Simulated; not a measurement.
# O8Sr4Pr2, PBE: a self-consistent calculation at fixed positions

Program: an electronic-structure code (development build), plane waves with its own PAW datasets. The cell is disordered. It was generated, and needn't be a real material.

## Input

Lengths are in Å, energies in eV and positions fractional. Keys for the starting density, mixing and convergence are left out.

```yaml
crystal:
  lattice:
    - [7.097307, 0.887929, 0.732625]
    - [-0.57973, 5.444775, 1.382175]
    - [0.322595, 0.034103, 6.15522]
  atoms:
    - { symbol: O, position: [0.637318, 0.552287, 0.440945] }
    - { symbol: O, position: [0.953758, 0.247833, 0.296079] }
    - { symbol: O, position: [0.168603, 0.050562, 0.581043] }
    - { symbol: O, position: [0.25192, 0.880511, 0.803578] }
    - { symbol: Sr, position: [0.199507, 0.968791, 0.213848] }
    - { symbol: Sr, position: [0.627675, 0.005494, 0.063532] }
    - { symbol: Sr, position: [0.790269, 0.8822, 0.530404] }
    - { symbol: Sr, position: [0.465399, 0.531676, 0.849803] }
    - { symbol: Pr, position: [0.918415, 0.340266, 0.657179] }
    - { symbol: Pr, position: [0.96925, 0.636216, 0.01459] }
    - { symbol: O, position: [0.404119, 0.285459, 0.26175] }
    - { symbol: O, position: [0.662102, 0.282411, 0.371788] }
    - { symbol: O, position: [0.929092, 0.183652, 0.06039] }
    - { symbol: O, position: [0.627971, 0.539384, 0.172538] }
kpoints:
  mp_grid: { grid: [3, 4, 3], shift: [0.0, 0.5, 0.5] }
magnetization:
  spin_polarized: false
scf:
  occupations: { method: fermi_dirac }
  lower_state_search: "off"
hamiltonian:
  pseudopotentials: { kind: paw }
  xc: pbe
basis:
  ecutwfc: 420
```

## Result

- Free energy: -32571.0696 eV per cell, -2326.5050 eV per atom (its zero depends on the PAW datasets)
- Energy extrapolated to zero smearing: -32570.5992 eV per cell
- Valence electrons: 114
- k-points at the start of the run: 18
- Spin: not polarised

Electrons near each atom are the smooth valence density's integral over a sphere (radii in Å: O 0.95, Sr 1.40, Pr 1.40). The spheres may overlap, only waves up to 11 Å⁻¹ are summed, and the values aren't ionic charges.

| Atom | Electrons |
|---|---|
| O 1 | 5.56 |
| O 2 | 5.65 |
| O 3 | 5.48 |
| O 4 | 5.53 |
| Sr 5 | 8.26 |
| Sr 6 | 8.25 |
| Sr 7 | 8.34 |
| Sr 8 | 8.19 |
| Pr 9 | 10.61 |
| Pr 10 | 10.57 |
| O 11 | 5.45 |
| O 12 | 5.49 |
| O 13 | 5.63 |
| O 14 | 5.56 |

Long-wave Fourier components of the smooth valence density, as its integral over the cell times exp(-iG·r), in electrons:

| h k l | d, Å | Re | Im |
|---|---|---|---|
| 1 0 0 | 7.104 | 8.87 | 15.3 |
| 0 0 1 | 5.911 | 3.99 | -11.3 |
| 0 1 0 | 5.476 | 0.20 | -9.37 |
| 1 0 1 | 4.916 | 5.55 | -0.07 |
| 0 1 1 | 4.608 | -13.2 | 6.26 |
| 1 1 0 | 4.348 | 12.6 | -18.1 |
| 1 -1 0 | 4.326 | 3.93 | -8.81 |
| 1 0 -1 | 4.245 | -7.03 | -11.1 |
| 1 1 1 | 4.097 | 0.34 | 8.96 |
| 1 -1 -1 | 3.670 | -1.65 | 6.69 |
| 0 1 -1 | 3.607 | 8.97 | 9.80 |
| 2 0 0 | 3.552 | 3.83 | -1.87 |
| 1 -1 1 | 3.336 | -15.2 | -3.63 |
| 2 0 1 | 3.266 | 3.79 | 2.46 |

This state isn't known to be the ground state.
